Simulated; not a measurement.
# Ru6Pr3Ge6, r2SCAN: a self-consistent calculation at fixed positions

Program: an electronic-structure code (development build), plane waves with its own PAW datasets. The cell is a slab in vacuum. It was generated, and needn't be a real material.

## Input

Lengths are in Å, energies in eV and positions fractional. Keys for the starting density, mixing and convergence are left out.

```yaml
crystal:
  lattice:
    - [4.235673, 0.0, 0.0]
    - [2.112376, 5.406604, 0.0]
    - [0.0, 0.0, 22.093612]
  atoms:
    - { symbol: Ru, position: [0.177104, 0.780311, 0.158216] }
    - { symbol: Ru, position: [0.921419, 0.08776, 0.33929] }
    - { symbol: Ru, position: [0.854764, 0.355852, 0.504026] }
    - { symbol: Ru, position: [0.694757, 0.610878, 0.063582] }
    - { symbol: Ru, position: [0.576642, 0.943105, 0.233635] }
    - { symbol: Ru, position: [0.403798, 0.215417, 0.420679] }
    - { symbol: Pr, position: [0.98842, 0.047007, 0.013855] }
    - { symbol: Pr, position: [0.769909, 0.373688, 0.20008] }
    - { symbol: Pr, position: [0.697704, 0.671905, 0.373959] }
    - { symbol: Ge, position: [0.294348, 0.414098, 0.096383] }
    - { symbol: Ge, position: [0.171785, 0.687648, 0.258854] }
    - { symbol: Ge, position: [0.99533, 0.008962, 0.440177] }
    - { symbol: Ge, position: [0.471176, 0.985389, 0.13233] }
    - { symbol: Ge, position: [0.359956, 0.288591, 0.30925] }
    - { symbol: Ge, position: [0.20345, 0.59151, 0.476468] }
kpoints:
  mp_grid: { grid: [5, 4, 1], shift: [0.0, 0.0, 0.0] }
magnetization:
  spin_polarized: false
scf:
  occupations: { method: fermi_dirac, width: 0.037 }
  lower_state_search: standard
hamiltonian:
  pseudopotentials: { kind: paw }
  xc: r2scan
basis:
  ecutwfc: 500
```

## Result

- Free energy: -82003.9455 eV per cell, -5466.9297 eV per atom (its zero depends on the PAW datasets)
- Energy extrapolated to zero smearing: -82003.8300 eV per cell
- Valence electrons: 219
- k-points at the start of the run: 11
- Spin: not polarised

Electrons near each atom are the smooth valence density's integral over a sphere (radii in Å: Ru 1.40, Pr 1.40, Ge 1.40). The spheres may overlap, only waves up to 11 Å⁻¹ are summed, and the values aren't ionic charges.

| Atom | Electrons |
|---|---|
| Ru 1 | 15.67 |
| Ru 2 | 15.38 |
| Ru 3 | 15.07 |
| Ru 4 | 15.14 |
| Ru 5 | 15.35 |
| Ru 6 | 15.42 |
| Pr 7 | 10.30 |
| Pr 8 | 10.46 |
| Pr 9 | 10.40 |
| Ge 10 | 13.33 |
| Ge 11 | 13.47 |
| Ge 12 | 13.75 |
| Ge 13 | 13.91 |
| Ge 14 | 13.48 |
| Ge 15 | 13.28 |

Long-wave Fourier components of the smooth valence density, as its integral over the cell times exp(-iG·r), in electrons:

| h k l | d, Å | Re | Im |
|---|---|---|---|
| 0 0 1 | 22.094 | -17.4 | -130 |
| 0 0 2 | 11.047 | 11.4 | -1.79 |
| 0 0 3 | 7.364 | -22.1 | -40.6 |
| 0 0 4 | 5.523 | 7.63 | 6.20 |
| 0 1 0 | 5.407 | 4.74 | -5.03 |
| 0 1 1 | 5.252 | 6.87 | 12.3 |
| 0 1 -1 | 5.252 | -2.23 | 36.2 |
| 0 1 2 | 4.856 | 6.67 | -0.82 |
| 0 1 -2 | 4.856 | -40.3 | -28.0 |
| 0 0 5 | 4.419 | -17.3 | -20.2 |
| 0 1 3 | 4.358 | 4.30 | -8.32 |
| 0 1 -3 | 4.358 | 19.7 | -14.8 |
| 1 0 0 | 3.945 | 2.98 | -11.5 |
| 1 1 0 | 3.942 | 9.57 | 11.7 |

This state isn't known to be the ground state.
